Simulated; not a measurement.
# S8Cs2Bi4Ag2, r2SCAN: a self-consistent calculation at fixed positions

Program: an electronic-structure code (development build), plane waves with its own PAW datasets. The cell is a known structure type with other elements put in, then strained and with its atoms displaced. It was generated, and needn't be a real material.

## Input

Lengths are in Å, energies in eV and positions fractional. Keys for the starting density, mixing and convergence are left out.

```yaml
crystal:
  lattice:
    - [4.030003, -0.023085, -0.084414]
    - [2.055277, -6.866477, -0.066655]
    - [0.301925, -0.05012, -14.361947]
  atoms:
    - { symbol: S, position: [0.209773, 0.495426, 0.626238] }
    - { symbol: S, position: [0.724179, 0.498052, 0.13044] }
    - { symbol: Cs, position: [0.184733, 0.810937, 0.999897] }
    - { symbol: Cs, position: [0.921162, 0.233711, 0.482232] }
    - { symbol: S, position: [0.052997, 0.984625, 0.782061] }
    - { symbol: S, position: [0.002416, 0.021897, 0.263372] }
    - { symbol: S, position: [0.300026, 0.507175, 0.358132] }
    - { symbol: S, position: [0.739068, 0.544433, 0.859449] }
    - { symbol: Bi, position: [0.385828, 0.219361, 0.813955] }
    - { symbol: Bi, position: [0.639697, 0.704575, 0.311271] }
    - { symbol: Bi, position: [0.639852, 0.723002, 0.716215] }
    - { symbol: Bi, position: [0.315851, 0.258797, 0.1968] }
    - { symbol: S, position: [0.387347, 0.180739, 0.998257] }
    - { symbol: S, position: [0.637468, 0.814822, 0.490947] }
    - { symbol: Ag, position: [0.228366, 0.691709, 0.495799] }
    - { symbol: Ag, position: [0.828151, 0.296262, 0.025087] }
kpoints:
  mp_grid: { grid: [5, 3, 2], shift: [0.5, 0.5, 0.0] }
magnetization:
  spin_polarized: false
scf:
  occupations: { method: fermi_dirac, width: 0.1174 }
  lower_state_search: "off"
hamiltonian:
  pseudopotentials: { kind: paw }
  xc: r2scan
basis:
  ecutwfc: 500
```

## Result

- Free energy: -83473.6032 eV per cell, -5217.1002 eV per atom (its zero depends on the PAW datasets)
- Energy extrapolated to zero smearing: -83473.5755 eV per cell
- Valence electrons: 164
- k-points at the start of the run: 16
- Spin: not polarised

Electrons near each atom are the smooth valence density's integral over a sphere (radii in Å: S 1.32, Cs 1.40, Bi 1.40, Ag 1.40). The spheres may overlap, only waves up to 11 Å⁻¹ are summed, and the values aren't ionic charges.

| Atom | Electrons |
|---|---|
| S 1 | 5.36 |
| S 2 | 5.72 |
| Cs 3 | 6.75 |
| Cs 4 | 6.72 |
| S 5 | 5.42 |
| S 6 | 5.32 |
| S 7 | 5.64 |
| S 8 | 5.39 |
| Bi 9 | 12.69 |
| Bi 10 | 12.82 |
| Bi 11 | 12.76 |
| Bi 12 | 12.70 |
| S 13 | 5.77 |
| S 14 | 5.77 |
| Ag 15 | 18.78 |
| Ag 16 | 18.87 |

Long-wave Fourier components of the smooth valence density, as its integral over the cell times exp(-iG·r), in electrons:

| h k l | d, Å | Re | Im |
|---|---|---|---|
| 0 0 1 | 14.352 | 2.36 | -4.48 |
| 0 0 2 | 7.176 | 5.83 | 5.48 |
| 0 1 0 | 6.854 | -17.9 | 0.04 |
| 0 1 1 | 6.201 | 0.41 | -38.4 |
| 0 1 -1 | 6.169 | 12.4 | -48.1 |
| 0 1 2 | 4.973 | -15.4 | 3.78 |
| 0 1 -2 | 4.940 | 1.36 | -6.24 |
| 0 0 3 | 4.784 | -5.94 | -12.3 |
| 0 1 3 | 3.935 | -2.92 | 7.58 |
| 0 1 -3 | 3.911 | -3.05 | 4.44 |
| 1 1 0 | 3.876 | 2.52 | -13.2 |
| 1 0 0 | 3.852 | -8.24 | -4.51 |
| 1 1 1 | 3.782 | -5.50 | -16.9 |
| 1 0 1 | 3.756 | 1.75 | 11.9 |

This state isn't known to be the ground state.
